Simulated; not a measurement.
# SeTh, r2SCAN: a self-consistent calculation at fixed positions

Program: an electronic-structure code (development build), plane waves with its own PAW datasets. The cell is a known structure type with other elements put in, then strained and with its atoms displaced. It was generated, and needn't be a real material.

## Input

Lengths are in Å, energies in eV and positions fractional. Keys for the starting density, mixing and convergence are left out.

```yaml
crystal:
  lattice:
    - [-0.10871, 2.821168, 3.028108]
    - [3.028414, -0.119048, 3.038447]
    - [2.9255, 2.728593, -0.016134]
  atoms:
    - { symbol: Se, position: [0.086189, 0.960623, 0.99018] }
    - { symbol: Th, position: [0.661056, 0.475558, 0.405548] }
kpoints:
  mp_grid: { grid: [5, 5, 5], shift: [0.5, 0.5, 0.0] }
magnetization:
  spin_polarized: false
scf:
  occupations: { method: fermi_dirac }
  lower_state_search: "off"
hamiltonian:
  pseudopotentials: { kind: paw }
  xc: r2scan
basis:
  ecutwfc: 500
```

## Result

- Free energy: -18725.6832 eV per cell, -9362.8416 eV per atom (its zero depends on the PAW datasets)
- Energy extrapolated to zero smearing: -18725.6674 eV per cell
- Valence electrons: 28
- k-points at the start of the run: 63
- Spin: not polarised

Electrons near each atom are the smooth valence density's integral over a sphere (radii in Å: Se 1.40, Th 1.40). The spheres may overlap, only waves up to 11 Å⁻¹ are summed, and the values aren't ionic charges.

| Atom | Electrons |
|---|---|
| Se 1 | 15.42 |
| Th 2 | 8.61 |

Long-wave Fourier components of the smooth valence density, as the integral over the cell of the density times exp(-iG·r), in electrons:

| h k l | d, Å | Re | Im |
|---|---|---|---|
| 0 1 0 | 3.514 | 6.62 | 2.18 |
| 1 0 0 | 3.497 | 7.61 | -1.87 |
| 0 0 1 | 3.349 | 7.80 | -1.93 |
| 1 1 1 | 3.325 | 6.89 | -1.48 |
| 1 1 0 | 3.041 | 13.1 | -6.16 |
| 0 1 1 | 3.025 | 13.3 | 5.97 |
| 1 0 1 | 2.829 | 12.3 | -6.16 |
| 1 0 -1 | 2.147 | 6.87 | -6.21 |
| 1 -1 0 | 2.145 | 6.46 | -7.25 |
| 1 2 1 | 2.142 | 9.78 | -0.03 |
| 0 1 -1 | 2.081 | 9.10 | 0.97 |
| 2 1 1 | 2.062 | 6.10 | -6.76 |
| 1 1 2 | 1.996 | 8.64 | -1.00 |
| 0 2 1 | 1.853 | 5.61 | 3.30 |

This state isn't known to be the ground state.
